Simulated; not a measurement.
# B4Zr2, r2SCAN: a self-consistent calculation at fixed positions

Program: an electronic-structure code (development build), plane waves with its own PAW datasets. The cell is a known structure type with other elements put in, then strained and with its atoms displaced. It was generated, and needn't be a real material.

## Input

Lengths are in Å, energies in eV and positions fractional. Keys for the starting density, mixing and convergence are left out.

```yaml
crystal:
  lattice:
    - [3.137815, 0.012515, 0.004516]
    - [1.544079, -6.249223, 0.005937]
    - [-0.004455, 0.00183, -3.100171]
  atoms:
    - { symbol: B, position: [0.766932, 0.517245, 0.758904] }
    - { symbol: B, position: [0.269773, 0.499823, 0.281152] }
    - { symbol: Zr, position: [0.120723, 0.786136, 0.779571] }
    - { symbol: Zr, position: [0.887132, 0.222673, 0.268703] }
    - { symbol: B, position: [0.383132, 0.096002, 0.697315] }
    - { symbol: B, position: [0.526522, 0.86711, 0.265916] }
kpoints:
  mp_grid: { grid: [6, 3, 6], shift: [0.0, 0.0, 0.5] }
magnetization:
  spin_polarized: false
scf:
  occupations: { method: fermi_dirac }
  lower_state_search: "off"
hamiltonian:
  pseudopotentials: { kind: paw }
  xc: r2scan
basis:
  ecutwfc: 500
```

## Result

- Free energy: -9012.0380 eV per cell, -1502.0063 eV per atom (its zero depends on the PAW datasets)
- Energy extrapolated to zero smearing: -9011.9805 eV per cell
- Valence electrons: 36
- k-points at the start of the run: 54
- Spin: not polarised

Electrons near each atom are the smooth valence density's integral over a sphere (radii in Å: B 1.15, Zr 1.40). The spheres may overlap, only waves up to 11 Å⁻¹ are summed, and the values aren't ionic charges.

| Atom | Electrons |
|---|---|
| B 1 | 2.84 |
| B 2 | 2.82 |
| Zr 3 | 10.97 |
| Zr 4 | 10.74 |
| B 5 | 3.14 |
| B 6 | 3.12 |

Long-wave Fourier components of the smooth valence density, as its integral over the cell times exp(-iG·r), in electrons:

| h k l | d, Å | Re | Im |
|---|---|---|---|
| 0 1 0 | 6.255 | 2.75 | 0.63 |
| 0 2 0 | 3.128 | -8.48 | 0.46 |
| 0 0 1 | 3.100 | -0.49 | -0.08 |
| 1 0 0 | 3.049 | 6.57 | -1.05 |
| 1 1 0 | 3.038 | 7.08 | -1.61 |
| 0 1 -1 | 2.779 | 8.94 | 1.38 |
| 0 1 1 | 2.776 | -9.23 | 2.23 |
| 1 -1 0 | 2.517 | -5.36 | -0.26 |
| 1 2 0 | 2.498 | -4.65 | -0.29 |
| 0 2 -1 | 2.203 | 0.98 | 0.15 |
| 0 2 1 | 2.200 | -1.78 | 1.18 |
| 1 0 -1 | 2.177 | -3.78 | -0.65 |
| 1 1 -1 | 2.173 | 3.91 | 0.74 |
| 1 0 1 | 2.171 | 4.61 | -0.16 |

This state isn't known to be the ground state.
